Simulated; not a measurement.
# Ni2Na2F6, r2SCAN: a self-consistent calculation at fixed positions

Program: an electronic-structure code (development build), plane waves with its own PAW datasets. The cell is strained, with displaced atoms. It was generated, and needn't be a real material.

## Input

Lengths are in Å, energies in eV and positions fractional. Keys for the starting density, mixing and convergence are left out.

```yaml
crystal:
  lattice:
    - [2.950183, -0.044356, -0.018471]
    - [1.548692, -4.870598, -0.051022]
    - [0.045082, -0.061464, -7.243981]
  atoms:
    - { symbol: Ni, position: [0.024743, 0.971186, 0.01963] }
    - { symbol: Ni, position: [0.020492, 0.001888, 0.513006] }
    - { symbol: Na, position: [0.293241, 0.491163, 0.733099] }
    - { symbol: Na, position: [0.718093, 0.493779, 0.257737] }
    - { symbol: F, position: [0.961461, 0.132928, 0.745159] }
    - { symbol: F, position: [0.157359, 0.838715, 0.22949] }
    - { symbol: F, position: [0.568829, 0.783639, 0.943657] }
    - { symbol: F, position: [0.341663, 0.26369, 0.467235] }
    - { symbol: F, position: [0.423692, 0.226485, 0.06062] }
    - { symbol: F, position: [0.635843, 0.753164, 0.565852] }
kpoints:
  mp_grid: { grid: [6, 4, 3], shift: [0.0, 0.5, 0.0] }
magnetization:
  spin_polarized: false
scf:
  occupations: { method: fermi_dirac }
  lower_state_search: "off"
hamiltonian:
  pseudopotentials: { kind: paw }
  xc: r2scan
basis:
  ecutwfc: 500
```

## Result

- Free energy: -19528.8871 eV per cell, -1952.8887 eV per atom (its zero depends on the PAW datasets)
- Energy extrapolated to zero smearing: -19528.7466 eV per cell
- Valence electrons: 96
- k-points at the start of the run: 36
- Spin: not polarised

Electrons near each atom are the smooth valence density's integral over a sphere (radii in Å: Ni 1.38, Na 1.40, F 0.96). The spheres may overlap, only waves up to 11 Å⁻¹ are summed, and the values aren't ionic charges.

| Atom | Electrons |
|---|---|
| Ni 1 | 19.47 |
| Ni 2 | 18.25 |
| Na 3 | 8.47 |
| Na 4 | 8.53 |
| F 5 | 6.79 |
| F 6 | 6.89 |
| F 7 | 6.87 |
| F 8 | 6.79 |
| F 9 | 6.79 |
| F 10 | 6.79 |

Long-wave Fourier components of the smooth valence density, as the integral over the cell of the density times exp(-iG·r), in electrons:

| h k l | d, Å | Re | Im |
|---|---|---|---|
| 0 0 1 | 7.243 | -0.92 | 0.51 |
| 0 1 0 | 4.846 | 25.5 | 2.50 |
| 0 1 1 | 4.059 | 5.73 | 4.71 |
| 0 1 -1 | 3.997 | 1.41 | 3.43 |
| 0 0 2 | 3.621 | 21.0 | -10.9 |
| 0 1 2 | 2.925 | 34.0 | -4.41 |
| 0 1 -2 | 2.878 | 32.8 | 6.81 |
| 1 1 0 | 2.845 | 24.2 | -4.41 |
| 1 0 0 | 2.798 | 15.0 | -7.43 |
| 1 1 1 | 2.663 | -1.96 | -0.42 |
| 1 1 -1 | 2.633 | 6.37 | 3.99 |
| 1 0 1 | 2.616 | 0.18 | 0.43 |
| 1 0 -1 | 2.604 | -5.03 | -0.59 |
| 0 2 0 | 2.423 | 14.2 | 6.25 |

This state isn't known to be the ground state. Spin polarisation was switched off, and a magnetic state may lie much lower.
